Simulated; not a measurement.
# GeScF6, r2SCAN with spin-orbit coupling: a self-consistent calculation at fixed positions

Program: an electronic-structure code (development build), plane waves with its own PAW datasets. The cell is a known structure type with other elements put in, at an estimated volume. It was generated, and needn't be a real material.

## Input

Lengths are in Å, energies in eV and positions fractional. Keys for the starting density, mixing and convergence are left out.

```yaml
crystal:
  lattice:
    - [4.565998, 0.0, 0.0]
    - [-0.637046, 4.52134, 0.0]
    - [-0.637046, -0.733093, 4.461509]
  atoms:
    - { symbol: Ge, position: [0.0, 0.0, 0.0] }
    - { symbol: Sc, position: [0.5, 0.5, 0.5] }
    - { symbol: F, position: [0.741, 0.741, 0.086] }
    - { symbol: F, position: [0.086, 0.741, 0.741] }
    - { symbol: F, position: [0.741, 0.086, 0.741] }
    - { symbol: F, position: [0.259, 0.259, 0.914] }
    - { symbol: F, position: [0.259, 0.914, 0.259] }
    - { symbol: F, position: [0.914, 0.259, 0.259] }
kpoints:
  mp_grid: { grid: [4, 4, 4], shift: [0.0, 0.0, 0.0] }
magnetization:
  noncollinear: true
  spin_orbit: true
scf:
  occupations: { method: fermi_dirac }
hamiltonian:
  pseudopotentials: { kind: paw_fr }
  xc: r2scan
basis:
  ecutwfc: 500
```

## Result

- Free energy: -11301.8307 eV per cell, -1412.7288 eV per atom (its zero depends on the PAW datasets)
- Energy extrapolated to zero smearing: -11301.7146 eV per cell
- Valence electrons: 67
- k-points at the start of the run: 13
- Spin: spinor wavefunctions, with every site's spin moment under 0.01 μB

Electrons near each atom are the smooth valence density's integral over a sphere (radii in Å: Ge 1.40, Sc 1.40, F 0.96). The spheres may overlap, only waves up to 11 Å⁻¹ are summed, and the values aren't ionic charges.

| Atom | Electrons |
|---|---|
| Ge 1 | 17.91 |
| Sc 2 | 9.11 |
| F 3 | 6.88 |
| F 4 | 6.88 |
| F 5 | 6.88 |
| F 6 | 6.88 |
| F 7 | 6.88 |
| F 8 | 6.88 |

Long-wave Fourier components of the smooth valence density, as its integral over the cell times exp(-iG·r), in electrons:

| h k l | d, Å | Re | Im |
|---|---|---|---|
| 0 1 0 | 4.462 | 12.6 | 0.00 |
| 0 0 1 | 4.462 | 12.6 | 0.00 |
| 1 0 0 | 4.462 | 12.6 | 0.00 |
| 0 1 -1 | 3.446 | 15.5 | 0.00 |
| 1 0 -1 | 3.446 | 15.5 | 0.00 |
| 1 -1 0 | 3.446 | 15.5 | 0.00 |
| 0 1 1 | 2.926 | 14.8 | 0.00 |
| 1 0 1 | 2.926 | 14.8 | 0.00 |
| 1 1 0 | 2.926 | 14.8 | 0.00 |
| 1 1 -1 | 2.728 | 12.7 | 0.00 |
| 1 -1 1 | 2.728 | 12.7 | 0.00 |
| 1 -1 -1 | 2.728 | 12.7 | 0.00 |
| 1 1 1 | 2.238 | -21.4 | 0.00 |
| 0 2 0 | 2.231 | -0.83 | 0.00 |

A later search on this cell and these settings reached a lower state, so the state above isn't the ground state.
